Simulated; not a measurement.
# CeSi2Mn2C, PBE: a self-consistent calculation at fixed positions

Program: an electronic-structure code (development build), plane waves with its own PAW datasets. The cell is a known structure type with other elements put in, at an estimated volume. It was generated, and needn't be a real material.

## Input

Lengths are in Å, energies in eV and positions fractional. Keys for the starting density, mixing and convergence are left out.

```yaml
crystal:
  lattice:
    - [4.01458113, 0.0, 0.0]
    - [0.0, 4.01458113, 0.0]
    - [0.0, 0.0, 5.287765]
  atoms:
    - { symbol: Ce, position: [0.0, 0.0, 0.0] }
    - { symbol: Si, position: [0.5, 0.5, 0.224] }
    - { symbol: Si, position: [0.5, 0.5, 0.776] }
    - { symbol: Mn, position: [0.0, 0.5, 0.5] }
    - { symbol: Mn, position: [0.5, 0.0, 0.5] }
    - { symbol: C, position: [0.0, 0.0, 0.5] }
kpoints:
  mp_grid: { grid: [5, 5, 4], shift: [0.0, 0.0, 0.0] }
magnetization:
  spin_polarized: true
scf:
  occupations: { method: gaussian, width: 0.0345 }
hamiltonian:
  pseudopotentials: { kind: paw }
  xc: pbe
basis:
  ecutwfc: 420
```

## Result

- Free energy: -15898.6983 eV per cell, -2649.7831 eV per atom (its zero depends on the PAW datasets)
- Energy extrapolated to zero smearing: -15898.6972 eV per cell
- Valence electrons: 54
- k-points at the start of the run: 18
- Spin: collinear
- Total spin moment of the cell: about 1.4 μB

Electrons near each atom are the smooth valence density's integral over a sphere (radii in Å: Ce 1.40, Si 1.40, Mn 1.40, C 1.06). The spheres may overlap, only waves up to 11 Å⁻¹ are summed, and the values aren't ionic charges. The spin moments are the program's own, from other spheres that don't overlap.

| Atom | Electrons | Spin moment, μB |
|---|---|---|
| Ce 1 | 9.42 | 0.14 |
| Si 2 | 3.64 | -0.02 |
| Si 3 | 3.64 | -0.02 |
| Mn 4 | 15.12 | 0.53 |
| Mn 5 | 15.12 | 0.53 |
| C 6 | 3.83 | -0.03 |

Long-wave Fourier components of the smooth valence density, as its integral over the cell times exp(-iG·r), in electrons:

| h k l | d, Å | Re | Im |
|---|---|---|---|
| 0 0 1 | 5.288 | -20.2 | 0.00 |
| 0 1 0 | 4.015 | 5.80 | 0.00 |
| 1 0 0 | 4.015 | 5.80 | 0.00 |
| 0 1 1 | 3.197 | 2.15 | 0.00 |
| 0 1 -1 | 3.197 | 2.15 | 0.00 |
| 1 0 1 | 3.197 | 2.15 | 0.00 |
| 1 0 -1 | 3.197 | 2.15 | 0.00 |
| 1 1 0 | 2.839 | -12.1 | 0.00 |
| 1 -1 0 | 2.839 | -12.1 | 0.00 |
| 0 0 2 | 2.644 | 23.2 | 0.00 |
| 1 1 1 | 2.501 | 19.7 | 0.00 |
| 1 1 -1 | 2.501 | 19.7 | 0.00 |
| 1 -1 1 | 2.501 | 19.7 | 0.00 |
| 1 -1 -1 | 2.501 | 19.7 | 0.00 |

This state isn't known to be the ground state. An open f shell has many self-consistent states, and a run often ends in a higher one.
